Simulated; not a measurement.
# Cu4SnSiMg2S8, a composed functional: a self-consistent calculation at fixed positions

Program: an electronic-structure code (development build), plane waves with its own PAW datasets. The cell is a crystal's, with a point defect. It was generated, and needn't be a real material.

## Input

Lengths are in Å, energies in eV and positions fractional. Keys for the starting density, mixing and convergence are left out.

```yaml
crystal:
  lattice:
    - [7.787456, -0.039396, 0.209443]
    - [-0.033588, 6.550783, 0.107225]
    - [0.171115, 0.102751, 6.484969]
  atoms:
    - { symbol: Cu, position: [0.248565, 0.18104, 0.476069] }
    - { symbol: Cu, position: [0.245503, 0.816501, 0.983095] }
    - { symbol: Cu, position: [0.744149, 0.174674, 0.500229] }
    - { symbol: Cu, position: [0.755728, 0.834203, 0.979906] }
    - { symbol: Sn, position: [0.992763, 0.303096, 0.996773] }
    - { symbol: Si, position: [0.503949, 0.676893, 0.494001] }
    - { symbol: Mg, position: [0.002875, 0.665464, 0.519997] }
    - { symbol: Mg, position: [0.501977, 0.351596, 0.005258] }
    - { symbol: S, position: [0.212197, 0.163325, 0.097382] }
    - { symbol: S, position: [0.261789, 0.830544, 0.624358] }
    - { symbol: S, position: [0.763418, 0.155216, 0.130648] }
    - { symbol: S, position: [0.750246, 0.838735, 0.620582] }
    - { symbol: S, position: [0.009974, 0.309342, 0.660757] }
    - { symbol: S, position: [0.486919, 0.697312, 0.155188] }
    - { symbol: S, position: [0.003864, 0.63073, 0.099225] }
    - { symbol: S, position: [0.491416, 0.369162, 0.596395] }
kpoints:
  mp_grid: { grid: [3, 3, 3], shift: [0.5, 0.0, 0.0] }
magnetization:
  spin_polarized: false
scf:
  occupations: { method: gaussian, width: 0.0962 }
  lower_state_search: "off"
hamiltonian:
  pseudopotentials: { kind: paw }
  xc: { exchange: r2scan, correlation: pbe }
total_charge: -1
basis:
  ecutwfc: 500
```

## Result

- Free energy: -44300.5007 eV per cell, -2768.7813 eV per atom (its zero depends on the PAW datasets)
- Energy extrapolated to zero smearing: -44300.4908 eV per cell
- Valence electrons: 163
- k-points at the start of the run: 14
- Spin: not polarised

Electrons near each atom are the smooth valence density's integral over a sphere (radii in Å: Cu 1.40, Sn 1.40, Si 1.40, Mg 1.40, S 1.32). The spheres may overlap, only waves up to 11 Å⁻¹ are summed, and the values aren't ionic charges.

| Atom | Electrons |
|---|---|
| Cu 1 | 18.44 |
| Cu 2 | 18.62 |
| Cu 3 | 18.50 |
| Cu 4 | 18.51 |
| Sn 5 | 13.20 |
| Si 6 | 3.70 |
| Mg 7 | 9.05 |
| Mg 8 | 8.83 |
| S 9 | 5.77 |
| S 10 | 5.51 |
| S 11 | 5.69 |
| S 12 | 5.51 |
| S 13 | 5.69 |
| S 14 | 5.53 |
| S 15 | 5.57 |
| S 16 | 5.56 |

Long-wave Fourier components of the smooth valence density, as its integral over the cell times exp(-iG·r), in electrons:

| h k l | d, Å | Re | Im |
|---|---|---|---|
| 1 0 0 | 7.779 | 11.4 | -0.48 |
| 0 1 0 | 6.548 | 16.9 | -8.14 |
| 0 0 1 | 6.475 | 9.49 | 2.97 |
| 1 0 1 | 5.113 | 0.11 | 2.93 |
| 1 -1 0 | 5.038 | -2.34 | 3.66 |
| 1 1 0 | 4.981 | 0.12 | 2.55 |
| 1 0 -1 | 4.851 | 3.94 | -3.10 |
| 0 1 1 | 4.681 | -8.41 | 33.1 |
| 0 1 -1 | 4.531 | 3.65 | 32.5 |
| 1 1 1 | 4.066 | 2.30 | -7.45 |
| 1 -1 1 | 3.995 | 1.71 | 7.24 |
| 1 -1 -1 | 3.958 | 1.70 | 10.3 |
| 2 0 0 | 3.889 | -36.9 | -1.05 |
| 1 1 -1 | 3.840 | 6.62 | -8.64 |

This state isn't known to be the ground state.
